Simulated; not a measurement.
# O6V, a composed functional: a self-consistent calculation at fixed positions

Program: an electronic-structure code (development build), plane waves with its own PAW datasets. The system is an isolated atom, molecule or cluster in a periodic box.

## Input

Lengths are in Å, energies in eV and positions fractional. Keys for the starting density, mixing and convergence are left out.

```yaml
crystal:
  lattice:
    - [14.580247, 0.0, 0.0]
    - [0.0, 14.580247, 0.0]
    - [0.0, 0.0, 14.580247]
  atoms:
    - { symbol: O, position: [0.5, 0.5, 0.369941512] }
    - { symbol: O, position: [0.369941512, 0.5, 0.5] }
    - { symbol: O, position: [0.5, 0.369941512, 0.5] }
    - { symbol: V, position: [0.5, 0.5, 0.5], spin: 2 }
    - { symbol: O, position: [0.5, 0.5, 0.630058488] }
    - { symbol: O, position: [0.5, 0.630058488, 0.5] }
    - { symbol: O, position: [0.630058488, 0.5, 0.5] }
kpoints:
  mp_grid: { grid: [1, 1, 1], shift: [0, 0, 0] }
magnetization:
  spin_polarized: true
scf:
  occupations: { method: cold, width: 0.0961 }
hamiltonian:
  pseudopotentials: { kind: paw }
  xc: { exchange: pbesol, correlation: pbesol, exx: { coeff: 0.409 } }
basis:
  ecutwfc: 420
```

## Result

- Free energy: -6260.3872 eV per cell, -894.3410 eV per atom (its zero depends on the PAW datasets)
- Energy extrapolated to zero smearing: -6260.3872 eV per cell
- Valence electrons: 49
- k-points at the start of the run: 1
- Spin: collinear
- Total spin moment of the cell: about -7.0 μB

Electrons near each atom are the smooth valence density's integral over a sphere (radii in Å: O 0.95, V 1.40). The spheres may overlap, only waves up to 11 Å⁻¹ are summed, and the values aren't ionic charges. The spin moments are the program's own, from other spheres that don't overlap.

| Atom | Electrons | Spin moment, μB |
|---|---|---|
| O 1 | 5.33 | -1.07 |
| O 2 | 5.19 | -1.44 |
| O 3 | 5.33 | -1.07 |
| V 4 | 13.68 | 0.94 |
| O 5 | 5.33 | -1.07 |
| O 6 | 5.33 | -1.07 |
| O 7 | 5.19 | -1.44 |

Long-wave Fourier components of the smooth valence density, as its integral over the cell times exp(-iG·r), in electrons:

| h k l | d, Å | Re | Im |
|---|---|---|---|
| 0 0 1 | 14.580 | -44.3 | 0.00 |
| 0 1 0 | 14.580 | -44.3 | 0.00 |
| 1 0 0 | 14.580 | -44.5 | 0.00 |
| 0 1 1 | 10.310 | 39.7 | 0.00 |
| 0 1 -1 | 10.310 | 39.7 | 0.00 |
| 1 0 1 | 10.310 | 39.9 | 0.00 |
| 1 0 -1 | 10.310 | 39.9 | 0.00 |
| 1 1 0 | 10.310 | 39.9 | 0.00 |
| 1 -1 0 | 10.310 | 39.9 | 0.00 |
| 1 1 1 | 8.418 | -35.4 | 0.00 |
| 1 1 -1 | 8.418 | -35.4 | 0.00 |
| 1 -1 1 | 8.418 | -35.4 | 0.00 |
| 1 -1 -1 | 8.418 | -35.4 | 0.00 |
| 0 0 2 | 7.290 | 33.4 | 0.00 |

This state isn't known to be the ground state.
